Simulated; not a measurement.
# Br4Tl2S4, HSE06: a self-consistent calculation at fixed positions

Program: an electronic-structure code (development build), plane waves with its own PAW datasets. The cell is a known structure type with other elements put in, at an estimated volume. It was generated, and needn't be a real material.

## Input

Lengths are in Å, energies in eV and positions fractional. Keys for the starting density, mixing and convergence are left out.

```yaml
crystal:
  lattice:
    - [6.719276, 0.0, 0.0]
    - [3.359638, -5.935289, 0.0]
    - [2.574153, 0.0, -6.684962]
  atoms:
    - { symbol: Br, position: [0.4291, 0.5846, 0.2347] }
    - { symbol: Br, position: [0.9863, 0.5846, 0.7653] }
    - { symbol: Br, position: [0.5709, 0.4154, 0.7653] }
    - { symbol: Br, position: [0.0137, 0.4154, 0.2347] }
    - { symbol: Tl, position: [0.1295, 0.741, 0.0] }
    - { symbol: Tl, position: [0.8705, 0.259, 0.0] }
    - { symbol: S, position: [0.8532, 0.0, 0.3242] }
    - { symbol: S, position: [0.1468, 0.0, 0.6758] }
    - { symbol: S, position: [0.6559, 0.0, 0.1477] }
    - { symbol: S, position: [0.3441, 0.0, 0.8523] }
kpoints:
  mp_grid: { grid: [2, 2, 2], shift: [0, 0, 0] }
magnetization:
  spin_polarized: false
scf:
  occupations: { method: fermi_dirac }
hamiltonian:
  pseudopotentials: { kind: paw }
  xc: hse06
basis:
  ecutwfc: 420
```

## Result

The hybrid ran on the mesh above. Its free energy and density were then corrected to a 3×3×3 mesh, by adding the change that a PBE run showed between the two meshes.

- Free energy: -37641.7379 eV per cell, -3764.1738 eV per atom (its zero depends on the PAW datasets)
- Valence electrons: 78
- k-points at the start of the run: 6
- Spin: not polarised

Electrons near each atom are the smooth valence density's integral over a sphere (radii in Å: Br 1.40, Tl 1.40, S 1.32). The spheres may overlap, only waves up to 11 Å⁻¹ are summed, and the values aren't ionic charges.

| Atom | Electrons |
|---|---|
| Br 1 | 6.06 |
| Br 2 | 6.06 |
| Br 3 | 6.06 |
| Br 4 | 6.06 |
| Tl 5 | 11.25 |
| Tl 6 | 11.25 |
| S 7 | 5.25 |
| S 8 | 5.25 |
| S 9 | 5.25 |
| S 10 | 5.25 |

Long-wave Fourier components of the smooth valence density, as its integral over the cell times exp(-iG·r), in electrons:

| h k l | d, Å | Re | Im |
|---|---|---|---|
| 0 0 1 | 6.685 | 25.9 | 0.00 |
| 0 1 0 | 5.935 | -1.49 | 0.00 |
| 1 0 0 | 5.545 | 15.7 | 0.00 |
| 1 1 0 | 5.545 | 15.7 | 0.00 |
| 1 0 1 | 5.146 | 15.5 | 0.00 |
| 1 1 1 | 5.146 | 15.5 | 0.00 |
| 0 1 1 | 4.438 | -1.30 | 0.00 |
| 0 1 -1 | 4.438 | -1.30 | 0.00 |
| 1 0 -1 | 3.725 | 2.18 | 0.00 |
| 1 1 -1 | 3.725 | 2.18 | 0.00 |
| 1 0 2 | 3.376 | 8.97 | 0.00 |
| 1 1 2 | 3.376 | 8.97 | 0.00 |
| 1 2 0 | 3.346 | -12.9 | 0.00 |
| 1 -1 0 | 3.346 | -12.9 | 0.00 |

This state isn't known to be the ground state.
